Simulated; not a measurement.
# Cr2BrZnSe4, r2SCAN: a self-consistent calculation at fixed positions

Program: an electronic-structure code (development build), plane waves with its own PAW datasets. The cell is a known structure type with other elements put in, at an estimated volume. It was generated, and needn't be a real material.

## Input

Lengths are in Å, energies in eV and positions fractional. Keys for the starting density, mixing and convergence are left out.

```yaml
crystal:
  lattice:
    - [0.0, 5.785459, 0.0]
    - [5.785459, 0.0, 0.0]
    - [2.89273, 2.89273, -5.695137]
  atoms:
    - { symbol: Cr, position: [0.25, 0.75, 0.5] }
    - { symbol: Cr, position: [0.75, 0.25, 0.5] }
    - { symbol: Br, position: [0.5, 0.5, 0.0] }
    - { symbol: Zn, position: [0.0, 0.0, 0.0] }
    - { symbol: Se, position: [0.3794, 0.3794, 0.7526] }
    - { symbol: Se, position: [0.6206, 0.132, 0.2474] }
    - { symbol: Se, position: [0.868, 0.868, 0.7526] }
    - { symbol: Se, position: [0.132, 0.6206, 0.2474] }
kpoints:
  mp_grid: { grid: [4, 4, 3], shift: [0.5, 0.5, 0.0] }
magnetization:
  spin_polarized: false
scf:
  occupations: { method: fermi_dirac }
  lower_state_search: "off"
hamiltonian:
  pseudopotentials: { kind: paw }
  xc: r2scan
basis:
  ecutwfc: 500
```

## Result

- Free energy: -34791.6454 eV per cell, -4348.9557 eV per atom (its zero depends on the PAW datasets)
- Energy extrapolated to zero smearing: -34791.4787 eV per cell
- Valence electrons: 111
- k-points at the start of the run: 16
- Spin: not polarised

Electrons near each atom are the smooth valence density's integral over a sphere (radii in Å: Cr 1.40, Br 1.40, Zn 1.40, Se 1.40). The spheres may overlap, only waves up to 11 Å⁻¹ are summed, and the values aren't ionic charges.

| Atom | Electrons |
|---|---|
| Cr 1 | 13.09 |
| Cr 2 | 13.09 |
| Br 3 | 6.34 |
| Zn 4 | 11.15 |
| Se 5 | 15.13 |
| Se 6 | 15.13 |
| Se 7 | 15.13 |
| Se 8 | 15.13 |

Long-wave Fourier components of the smooth valence density, as its integral over the cell times exp(-iG·r), in electrons:

| h k l | d, Å | Re | Im |
|---|---|---|---|
| 0 0 1 | 5.695 | -7.71 | 0.00 |
| 0 1 1 | 5.158 | 3.89 | 0.00 |
| 1 0 1 | 5.158 | 3.89 | 0.00 |
| 0 1 0 | 5.158 | 3.89 | 0.00 |
| 1 0 0 | 5.158 | 3.89 | 0.00 |
| 1 1 1 | 4.091 | -8.06 | 0.00 |
| 1 -1 0 | 4.091 | -8.06 | 0.00 |
| 1 -1 1 | 3.323 | 31.9 | 46.3 |
| 1 -1 -1 | 3.323 | 31.9 | -46.3 |
| 1 1 0 | 3.323 | 31.9 | 46.3 |
| 1 1 2 | 3.323 | 31.9 | -46.3 |
| 0 1 2 | 3.174 | 6.67 | 0.00 |
| 0 1 -1 | 3.174 | 6.67 | 0.00 |
| 1 0 2 | 3.174 | 6.67 | 0.00 |

This state isn't known to be the ground state.
